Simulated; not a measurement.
# Al4Hg2Se8, PBE: a self-consistent calculation at fixed positions

Program: an electronic-structure code (development build), plane waves with its own PAW datasets. The cell is a slab in vacuum. It was generated, and needn't be a real material.

## Input

Lengths are in Å, energies in eV and positions fractional. Keys for the starting density, mixing and convergence are left out.

```yaml
crystal:
  lattice:
    - [6.687383, 0.0, 0.0]
    - [0.603099, -7.815621, 0.0]
    - [0.0, 0.0, 17.227752]
  atoms:
    - { symbol: Al, position: [0.734075, 0.085406, 0.115145] }
    - { symbol: Al, position: [0.104744, 0.606114, 0.283559] }
    - { symbol: Hg, position: [0.230297, 0.338645, 0.112059] }
    - { symbol: Hg, position: [0.593563, 0.856454, 0.28995] }
    - { symbol: Se, position: [0.420628, 0.590847, 0.063411] }
    - { symbol: Se, position: [0.770559, 0.120307, 0.247175] }
    - { symbol: Se, position: [0.887765, 0.828465, 0.078564] }
    - { symbol: Se, position: [0.245617, 0.343952, 0.252592] }
    - { symbol: Se, position: [0.410216, 0.055545, 0.067588] }
    - { symbol: Se, position: [0.775828, 0.574462, 0.238033] }
    - { symbol: Se, position: [0.861656, 0.330566, 0.066181] }
    - { symbol: Se, position: [0.224305, 0.859693, 0.241978] }
    - { symbol: Al, position: [0.232461, 0.822413, 0.114815] }
    - { symbol: Al, position: [0.594975, 0.363298, 0.294064] }
kpoints:
  mp_grid: { grid: [3, 3, 1], shift: [0.0, 0.0, 0.0] }
magnetization:
  spin_polarized: false
scf:
  occupations: { method: fermi_dirac }
  lower_state_search: "off"
hamiltonian:
  pseudopotentials: { kind: paw }
  xc: pbe
basis:
  ecutwfc: 420
```

## Result

- Free energy: -73532.6063 eV per cell, -5252.3290 eV per atom (its zero depends on the PAW datasets)
- Energy extrapolated to zero smearing: -73532.5214 eV per cell
- Valence electrons: 180
- k-points at the start of the run: 5
- Spin: not polarised

Electrons near each atom are the smooth valence density's integral over a sphere (radii in Å: Al 1.40, Hg 1.40, Se 1.40). The spheres may overlap, only waves up to 11 Å⁻¹ are summed, and the values aren't ionic charges.

| Atom | Electrons |
|---|---|
| Al 1 | 2.57 |
| Al 2 | 2.28 |
| Hg 3 | 18.78 |
| Hg 4 | 18.62 |
| Se 5 | 15.03 |
| Se 6 | 15.23 |
| Se 7 | 15.11 |
| Se 8 | 15.24 |
| Se 9 | 15.18 |
| Se 10 | 15.10 |
| Se 11 | 14.98 |
| Se 12 | 15.26 |
| Al 13 | 2.56 |
| Al 14 | 2.17 |

Long-wave Fourier components of the smooth valence density, as its integral over the cell times exp(-iG·r), in electrons:

| h k l | d, Å | Re | Im |
|---|---|---|---|
| 0 0 1 | 17.228 | 72.5 | -130 |
| 0 0 2 | 8.614 | -38.0 | -62.0 |
| 0 1 0 | 7.816 | 1.41 | -1.97 |
| 0 1 1 | 7.117 | -5.09 | -14.5 |
| 0 1 -1 | 7.117 | -8.40 | -7.21 |
| 1 0 0 | 6.668 | -10.3 | -2.20 |
| 1 0 1 | 6.218 | 2.08 | -3.12 |
| 1 0 -1 | 6.218 | 0.22 | -16.9 |
| 0 1 2 | 5.788 | -22.4 | 0.05 |
| 0 1 -2 | 5.788 | 7.07 | -18.1 |
| 0 0 3 | 5.743 | 13.1 | -0.69 |
| 1 1 0 | 5.277 | -22.6 | -0.61 |
| 1 0 2 | 5.273 | -12.8 | -15.5 |
| 1 0 -2 | 5.273 | 16.0 | -0.49 |

This state isn't known to be the ground state.
